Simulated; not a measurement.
# Tl2Ti2As2S10, r2SCAN: a self-consistent calculation at fixed positions

Program: an electronic-structure code (development build), plane waves with its own PAW datasets. The cell is a known structure type with other elements put in, then strained and with its atoms displaced. It was generated, and needn't be a real material.

## Input

Lengths are in Å, energies in eV and positions fractional. Keys for the starting density, mixing and convergence are left out.

```yaml
crystal:
  lattice:
    - [6.413107, 0.038105, 0.102145]
    - [-0.200594, 7.319212, 0.009536]
    - [-1.107469, -2.656774, 8.458702]
  atoms:
    - { symbol: Tl, position: [0.273727, 0.322608, 0.54324] }
    - { symbol: Tl, position: [0.729189, 0.677104, 0.450146] }
    - { symbol: Ti, position: [0.508746, 0.268421, 0.993719] }
    - { symbol: Ti, position: [0.501034, 0.722815, 0.994064] }
    - { symbol: As, position: [0.718001, 0.102624, 0.281289] }
    - { symbol: As, position: [0.269544, 0.913854, 0.727584] }
    - { symbol: S, position: [0.406816, 0.056168, 0.175075] }
    - { symbol: S, position: [0.6033, 0.944697, 0.827652] }
    - { symbol: S, position: [0.329492, 0.546477, 0.137552] }
    - { symbol: S, position: [0.672454, 0.45239, 0.858324] }
    - { symbol: S, position: [0.837731, 0.307418, 0.178455] }
    - { symbol: S, position: [0.156737, 0.687856, 0.822363] }
    - { symbol: S, position: [0.15677, 0.161168, 0.830394] }
    - { symbol: S, position: [0.838493, 0.838399, 0.171254] }
    - { symbol: S, position: [0.777958, 0.182695, 0.499045] }
    - { symbol: S, position: [0.208924, 0.824738, 0.500407] }
kpoints:
  mp_grid: { grid: [3, 3, 2], shift: [0.0, 0.5, 0.5] }
magnetization:
  spin_polarized: false
scf:
  occupations: { method: fermi_dirac, width: 0.0335 }
  lower_state_search: "off"
hamiltonian:
  pseudopotentials: { kind: paw }
  xc: r2scan
basis:
  ecutwfc: 500
```

## Result

- Free energy: -46722.0721 eV per cell, -2920.1295 eV per atom (its zero depends on the PAW datasets)
- Energy extrapolated to zero smearing: -46722.0721 eV per cell
- Valence electrons: 140
- k-points at the start of the run: 9
- Spin: not polarised

Electrons near each atom are the smooth valence density's integral over a sphere (radii in Å: Tl 1.40, Ti 1.40, As 1.40, S 1.32). The spheres may overlap, only waves up to 11 Å⁻¹ are summed, and the values aren't ionic charges.

| Atom | Electrons |
|---|---|
| Tl 1 | 11.11 |
| Tl 2 | 11.12 |
| Ti 3 | 10.83 |
| Ti 4 | 10.83 |
| As 5 | 15.43 |
| As 6 | 15.26 |
| S 7 | 5.51 |
| S 8 | 5.42 |
| S 9 | 5.26 |
| S 10 | 5.31 |
| S 11 | 5.42 |
| S 12 | 5.35 |
| S 13 | 5.62 |
| S 14 | 5.45 |
| S 15 | 5.81 |
| S 16 | 5.62 |

Long-wave Fourier components of the smooth valence density, as its integral over the cell times exp(-iG·r), in electrons:

| h k l | d, Å | Re | Im |
|---|---|---|---|
| 0 0 1 | 8.480 | 5.82 | 0.45 |
| 0 1 0 | 6.990 | 15.5 | -1.42 |
| 0 1 -1 | 6.408 | 8.10 | 0.02 |
| 1 0 0 | 6.364 | -28.0 | 1.03 |
| 1 0 -1 | 5.418 | -53.7 | -0.54 |
| 1 -1 0 | 4.845 | -5.98 | -2.09 |
| 1 0 1 | 4.815 | 13.4 | 0.63 |
| 0 1 1 | 4.746 | -12.5 | 1.33 |
| 1 1 -1 | 4.610 | -13.1 | -0.96 |
| 1 1 0 | 4.579 | 5.14 | 0.53 |
| 1 -1 1 | 4.427 | 11.0 | 1.80 |
| 0 0 2 | 4.240 | 3.58 | 3.32 |
| 0 1 -2 | 4.223 | -23.0 | -0.09 |
| 1 -1 -1 | 4.016 | -22.3 | -0.93 |

This state isn't known to be the ground state.
